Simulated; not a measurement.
# Zr4Yb8, a composed functional: a self-consistent calculation at fixed positions

Program: an electronic-structure code (development build), plane waves with its own PAW datasets. The cell is a known structure type with other elements put in, at an estimated volume. It was generated, and needn't be a real material.

## Input

Lengths are in Å, energies in eV and positions fractional. Keys for the starting density, mixing and convergence are left out.

```yaml
crystal:
  lattice:
    - [7.072968, 0.0, 0.0]
    - [0.0, 4.941998, 0.0]
    - [0.0, 0.0, 9.031797]
  atoms:
    - { symbol: Zr, position: [0.245, 0.25, 0.107] }
    - { symbol: Zr, position: [0.255, 0.75, 0.607] }
    - { symbol: Zr, position: [0.745, 0.25, 0.393] }
    - { symbol: Zr, position: [0.755, 0.75, 0.893] }
    - { symbol: Yb, position: [0.845, 0.25, 0.074] }
    - { symbol: Yb, position: [0.655, 0.75, 0.574] }
    - { symbol: Yb, position: [0.345, 0.25, 0.426] }
    - { symbol: Yb, position: [0.155, 0.75, 0.926] }
    - { symbol: Yb, position: [0.978, 0.25, 0.676] }
    - { symbol: Yb, position: [0.522, 0.75, 0.176] }
    - { symbol: Yb, position: [0.478, 0.25, 0.824] }
    - { symbol: Yb, position: [0.022, 0.75, 0.324] }
kpoints:
  mp_grid: { grid: [3, 4, 2], shift: [0.0, 0.5, 0.5] }
magnetization:
  spin_polarized: false
scf:
  occupations: { method: fermi_dirac }
  lower_state_search: "off"
hamiltonian:
  pseudopotentials: { kind: paw }
  xc: { exchange: { rpw86: 0.17, slater: 0.83 }, correlation: pbe }
basis:
  ecutwfc: 420
```

## Result

- Free energy: -124611.8080 eV per cell, -10384.3173 eV per atom (its zero depends on the PAW datasets)
- Energy extrapolated to zero smearing: -124611.3412 eV per cell
- Valence electrons: 240
- k-points at the start of the run: 4
- Spin: not polarised

Electrons near each atom are the smooth valence density's integral over a sphere (radii in Å: Zr 1.40, Yb 1.40). The spheres may overlap, only waves up to 11 Å⁻¹ are summed, and the values aren't ionic charges.

| Atom | Electrons |
|---|---|
| Zr 1 | 10.13 |
| Zr 2 | 10.13 |
| Zr 3 | 10.13 |
| Zr 4 | 10.13 |
| Yb 5 | 22.22 |
| Yb 6 | 22.22 |
| Yb 7 | 22.22 |
| Yb 8 | 22.22 |
| Yb 9 | 22.05 |
| Yb 10 | 22.05 |
| Yb 11 | 22.05 |
| Yb 12 | 22.05 |

Long-wave Fourier components of the smooth valence density, as its integral over the cell times exp(-iG·r), in electrons:

| h k l | d, Å | Re | Im |
|---|---|---|---|
| 1 0 1 | 5.569 | 5.88 | 0.00 |
| 1 0 -1 | 5.569 | 5.88 | 0.00 |
| 0 0 2 | 4.516 | 7.71 | 0.00 |
| 0 1 1 | 4.335 | 14.2 | 0.00 |
| 0 1 -1 | 4.335 | -14.2 | 0.00 |
| 1 0 2 | 3.806 | 28.2 | 0.00 |
| 1 0 -2 | 3.806 | -28.2 | 0.00 |
| 1 1 1 | 3.696 | 26.8 | 0.00 |
| 1 1 -1 | 3.696 | 26.8 | 0.00 |
| 1 -1 1 | 3.696 | -26.8 | 0.00 |
| 1 -1 -1 | 3.696 | -26.8 | 0.00 |
| 2 0 0 | 3.537 | 14.8 | 0.00 |
| 2 0 1 | 3.293 | 10.9 | 0.00 |
| 2 0 -1 | 3.293 | -10.9 | 0.00 |

This state isn't known to be the ground state.
